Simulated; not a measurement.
# O6Cr2, PBEsol with spin-orbit coupling: a self-consistent calculation at fixed positions

Program: an electronic-structure code (development build), plane waves with its own PAW datasets. The cell is strained, with displaced atoms. It was generated, and needn't be a real material.

## Input

Lengths are in Å, energies in eV and positions fractional. Keys for the starting density, mixing and convergence are left out.

```yaml
crystal:
  lattice:
    - [2.38741325, 4.24673757, 0.0072109]
    - [2.41326937, -4.26120818, -0.01136716]
    - [0.00498421, -0.0124686, -5.76391118]
  atoms:
    - { symbol: O, position: [0.14737668, 0.45498487, 0.74682647] }
    - { symbol: O, position: [0.463711, 0.144989, 0.2522069] }
    - { symbol: Cr, position: [0.90509487, 0.10896539, 0.75873305] }
    - { symbol: Cr, position: [0.10357392, 0.90133006, 0.25142974] }
    - { symbol: O, position: [0.87825047, 0.88175617, 0.001013] }
    - { symbol: O, position: [0.87011553, 0.87987683, 0.50304126] }
    - { symbol: O, position: [0.6521285, 0.20723187, 0.7472345] }
    - { symbol: O, position: [0.20509888, 0.65922325, 0.24913913] }
kpoints:
  mp_grid: { grid: [4, 4, 3], shift: [0.5, 0.5, 0.5] }
magnetization:
  noncollinear: true
  spin_orbit: true
scf:
  occupations: { method: fermi_dirac }
hamiltonian:
  pseudopotentials: { kind: paw_fr }
  xc: pbesol
basis:
  ecutwfc: 420
```

## Result

- Free energy: -10058.4996 eV per cell, -1257.3124 eV per atom (its zero depends on the PAW datasets)
- Energy extrapolated to zero smearing: -10058.4995 eV per cell
- Valence electrons: 64
- k-points at the start of the run: 24
- Spin: spinor wavefunctions, with every site's spin moment under 0.01 μB

Electrons near each atom are the smooth valence density's integral over a sphere (radii in Å: O 0.95, Cr 1.40). The spheres may overlap, only waves up to 11 Å⁻¹ are summed, and the values aren't ionic charges.

| Atom | Electrons |
|---|---|
| O 1 | 5.83 |
| O 2 | 5.73 |
| Cr 3 | 17.18 |
| Cr 4 | 16.99 |
| O 5 | 5.72 |
| O 6 | 5.65 |
| O 7 | 5.72 |
| O 8 | 5.78 |

Long-wave Fourier components of the smooth valence density, as its integral over the cell times exp(-iG·r), in electrons:

| h k l | d, Å | Re | Im |
|---|---|---|---|
| 0 0 1 | 5.764 | 0.28 | 0.07 |
| 1 -1 0 | 4.254 | 2.94 | 0.31 |
| 0 1 0 | 4.192 | 21.6 | 0.36 |
| 1 0 0 | 4.170 | 21.3 | 0.91 |
| 1 -1 -1 | 3.430 | 24.9 | 0.08 |
| 1 -1 1 | 3.416 | -24.4 | 0.76 |
| 0 1 1 | 3.396 | 18.4 | -4.24 |
| 0 1 -1 | 3.384 | -17.6 | 3.73 |
| 1 0 -1 | 3.380 | 17.8 | -3.57 |
| 1 0 1 | 3.378 | -16.6 | 3.92 |
| 0 0 2 | 2.882 | -26.3 | 0.67 |
| 1 -2 0 | 2.448 | 5.12 | -13.3 |
| 2 -1 0 | 2.435 | 5.56 | 14.0 |
| 1 1 0 | 2.400 | 14.8 | 16.5 |

This state isn't known to be the ground state.
